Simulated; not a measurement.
# YPd2Sn, a composed functional: a self-consistent calculation at fixed positions

Program: an electronic-structure code (development build), plane waves with its own PAW datasets. The cell matches entry 1523933 of the Crystallography Open Database, at 0.981 times its volume per atom.

## Input

Lengths are in Å, energies in eV and positions fractional. Keys for the starting density, mixing and convergence are left out.

```yaml
crystal:
  lattice:
    - [0.0, 3.338344, 3.338344]
    - [3.338344, 0.0, 3.338344]
    - [3.338344, 3.338344, 0.0]
  atoms:
    - { symbol: "Y", position: [0.5, 0.5, 0.5] }
    - { symbol: Pd, position: [0.25, 0.25, 0.25] }
    - { symbol: Pd, position: [0.75, 0.75, 0.75] }
    - { symbol: Sn, position: [0.0, 0.0, 0.0] }
kpoints:
  mp_grid: { grid: [5, 5, 5], shift: [0.0, 0.0, 0.0] }
magnetization:
  spin_polarized: false
scf:
  occupations: { method: gaussian, width: 0.0372 }
  lower_state_search: "off"
hamiltonian:
  pseudopotentials: { kind: paw }
  xc:
    exchange: { pbe: { weight: 1.0, kappa: 1.28, mu: 0.1901 } }
    correlation: pbe
basis:
  ecutwfc: 420
```

## Result

- Free energy: -23751.6813 eV per cell, -5937.9203 eV per atom (its zero depends on the PAW datasets)
- Energy extrapolated to zero smearing: -23751.6791 eV per cell
- Valence electrons: 61
- k-points at the start of the run: 10
- Spin: not polarised

Electrons near each atom are the smooth valence density's integral over a sphere (radii in Å: Y 1.40, Pd 1.40, Sn 1.40). The spheres may overlap, only waves up to 11 Å⁻¹ are summed, and the values aren't ionic charges.

| Atom | Electrons |
|---|---|
| Y 1 | 9.02 |
| Pd 2 | 17.37 |
| Pd 3 | 17.37 |
| Sn 4 | 12.33 |

Long-wave Fourier components of the smooth valence density, as its integral over the cell times exp(-iG·r), in electrons:

| h k l | d, Å | Re | Im |
|---|---|---|---|
| 0 0 1 | 3.855 | 3.07 | 0.00 |
| 0 1 0 | 3.855 | 3.07 | 0.00 |
| 1 0 0 | 3.855 | 3.07 | 0.00 |
| 1 1 1 | 3.855 | 3.07 | 0.00 |
| 0 1 1 | 3.338 | -10.5 | 0.00 |
| 1 0 1 | 3.338 | -10.5 | 0.00 |
| 1 1 0 | 3.338 | -10.5 | 0.00 |
| 0 1 -1 | 2.361 | 28.6 | 0.00 |
| 1 0 -1 | 2.361 | 28.6 | 0.00 |
| 1 1 2 | 2.361 | 28.6 | 0.00 |
| 1 2 1 | 2.361 | 28.6 | 0.00 |
| 1 -1 0 | 2.361 | 28.6 | 0.00 |
| 2 1 1 | 2.361 | 28.6 | 0.00 |
| 1 1 -1 | 2.013 | 2.38 | 0.00 |

This state isn't known to be the ground state.
